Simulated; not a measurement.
# N4Be4Ca2, r2SCAN: a self-consistent calculation at fixed positions

Program: an electronic-structure code (development build), plane waves with its own PAW datasets. The cell is a slab in vacuum. It was generated, and needn't be a real material.

## Input

Lengths are in Å, energies in eV and positions fractional. Keys for the starting density, mixing and convergence are left out.

```yaml
crystal:
  lattice:
    - [5.246935, 0.0, 0.0]
    - [2.532066, 4.519099, 0.0]
    - [0.0, 0.0, 19.91694923]
  atoms:
    - { symbol: "N", position: [0.783031, 0.491439, 0.46466301] }
    - { symbol: "N", position: [0.235221, 0.901867, 0.42967666] }
    - { symbol: "N", position: [0.559825, 0.986324, 0.53515609] }
    - { symbol: "N", position: [0.1239, 0.556703, 0.5697619] }
    - { symbol: Be, position: [0.421866, 0.293086, 0.57975625] }
    - { symbol: Be, position: [0.831683, 0.679592, 0.52462335] }
    - { symbol: Be, position: [0.927047, 0.184184, 0.42024375] }
    - { symbol: Be, position: [0.510007, 0.794576, 0.47266094] }
    - { symbol: Ca, position: [0.006637, 0.103067, 0.55079519] }
    - { symbol: Ca, position: [0.332958, 0.365032, 0.44796876] }
kpoints:
  mp_grid: { grid: [4, 4, 1], shift: [0.0, 0.0, 0.0] }
magnetization:
  spin_polarized: false
scf:
  occupations: { method: fermi_dirac }
hamiltonian:
  pseudopotentials: { kind: paw }
  xc: r2scan
basis:
  ecutwfc: 500
```

## Result

- Free energy: -5562.0813 eV per cell, -556.2081 eV per atom (its zero depends on the PAW datasets)
- Energy extrapolated to zero smearing: -5562.0804 eV per cell
- Valence electrons: 48
- k-points at the start of the run: 10
- Spin: not polarised

Electrons near each atom are the smooth valence density's integral over a sphere (radii in Å: N 1.02, Be 1.31, Ca 1.40). The spheres may overlap, only waves up to 11 Å⁻¹ are summed, and the values aren't ionic charges.

| Atom | Electrons |
|---|---|
| N 1 | 5.14 |
| N 2 | 4.98 |
| N 3 | 5.11 |
| N 4 | 4.98 |
| Be 5 | 3.30 |
| Be 6 | 4.29 |
| Be 7 | 3.05 |
| Be 8 | 4.48 |
| Ca 9 | 8.51 |
| Ca 10 | 8.52 |

Long-wave Fourier components of the smooth valence density, as its integral over the cell times exp(-iG·r), in electrons:

| h k l | d, Å | Re | Im |
|---|---|---|---|
| 0 0 1 | 19.917 | -44.6 | -0.12 |
| 0 0 2 | 9.959 | 35.3 | 0.19 |
| 0 0 3 | 6.639 | -22.6 | -0.20 |
| 0 0 4 | 4.979 | 9.46 | 0.13 |
| 1 0 0 | 4.577 | 3.67 | -7.65 |
| 0 1 0 | 4.519 | 0.38 | -5.11 |
| 1 1 0 | 4.498 | -1.71 | -0.90 |
| 1 0 1 | 4.461 | -4.78 | 9.53 |
| 1 0 -1 | 4.461 | -1.57 | 3.65 |
| 0 1 1 | 4.407 | -0.38 | 6.28 |
| 0 1 -1 | 4.407 | -0.38 | 3.48 |
| 1 1 1 | 4.387 | -0.10 | -0.04 |
| 1 1 -1 | 4.387 | 3.76 | 2.03 |
| 1 0 2 | 4.159 | 4.76 | -9.11 |

This state isn't known to be the ground state.
